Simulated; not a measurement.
# GdTl, a composed functional: a self-consistent calculation at fixed positions

Program: an electronic-structure code (development build), plane waves with its own PAW datasets. The cell is a known structure type with other elements put in, then strained and with its atoms displaced. It was generated, and needn't be a real material.

## Input

Lengths are in Å, energies in eV and positions fractional. Keys for the starting density, mixing and convergence are left out.

```yaml
crystal:
  lattice:
    - [0.017308, 2.996047, 3.04931]
    - [3.090128, -0.036599, 3.103216]
    - [3.06171, 3.021535, -0.008181]
  atoms:
    - { symbol: Gd, position: [0.174091, 0.968257, 0.883066] }
    - { symbol: Tl, position: [0.474977, 0.523342, 0.459284] }
kpoints:
  mp_grid: { grid: [5, 5, 5], shift: [0.0, 0.5, 0.0] }
magnetization:
  spin_polarized: false
scf:
  occupations: { method: fermi_dirac, width: 0.1389 }
  lower_state_search: "off"
hamiltonian:
  pseudopotentials: { kind: paw }
  xc:
    exchange: { pbe: { weight: 1.0, kappa: 1.258, mu: 0.237 } }
    correlation: lyp
basis:
  ecutwfc: 420
```

## Result

- Free energy: -20816.4320 eV per cell, -10408.2160 eV per atom (its zero depends on the PAW datasets)
- Energy extrapolated to zero smearing: -20815.9281 eV per cell
- Valence electrons: 31
- k-points at the start of the run: 63
- Spin: not polarised

Electrons near each atom are the smooth valence density's integral over a sphere (radii in Å: Gd 1.40, Tl 1.40). The spheres may overlap, only waves up to 11 Å⁻¹ are summed, and the values aren't ionic charges.

| Atom | Electrons |
|---|---|
| Gd 1 | 16.03 |
| Tl 2 | 11.61 |

Long-wave Fourier components of the smooth valence density, as its integral over the cell times exp(-iG·r), in electrons:

| h k l | d, Å | Re | Im |
|---|---|---|---|
| 0 1 0 | 3.577 | 3.70 | 3.59 |
| 0 0 1 | 3.533 | 1.01 | 5.96 |
| 1 1 1 | 3.520 | 3.96 | -4.03 |
| 1 0 0 | 3.494 | -2.53 | -11.8 |
| 1 1 0 | 3.080 | 13.8 | -8.27 |
| 0 1 1 | 3.067 | 13.4 | 9.35 |
| 1 0 1 | 3.027 | 16.3 | -0.90 |
| 1 2 1 | 2.189 | 12.0 | 0.82 |
| 0 1 -1 | 2.181 | 10.5 | -5.57 |
| 1 -1 0 | 2.158 | 6.10 | -5.90 |
| 1 0 -1 | 2.157 | 2.33 | -7.62 |
| 1 1 2 | 2.151 | 9.92 | 6.17 |
| 2 1 1 | 2.137 | 6.11 | -5.27 |
| 1 2 0 | 1.872 | 1.42 | -3.32 |

A later search on this cell and these settings reached a state 6.0 meV per atom lower, so the state above isn't the ground state.
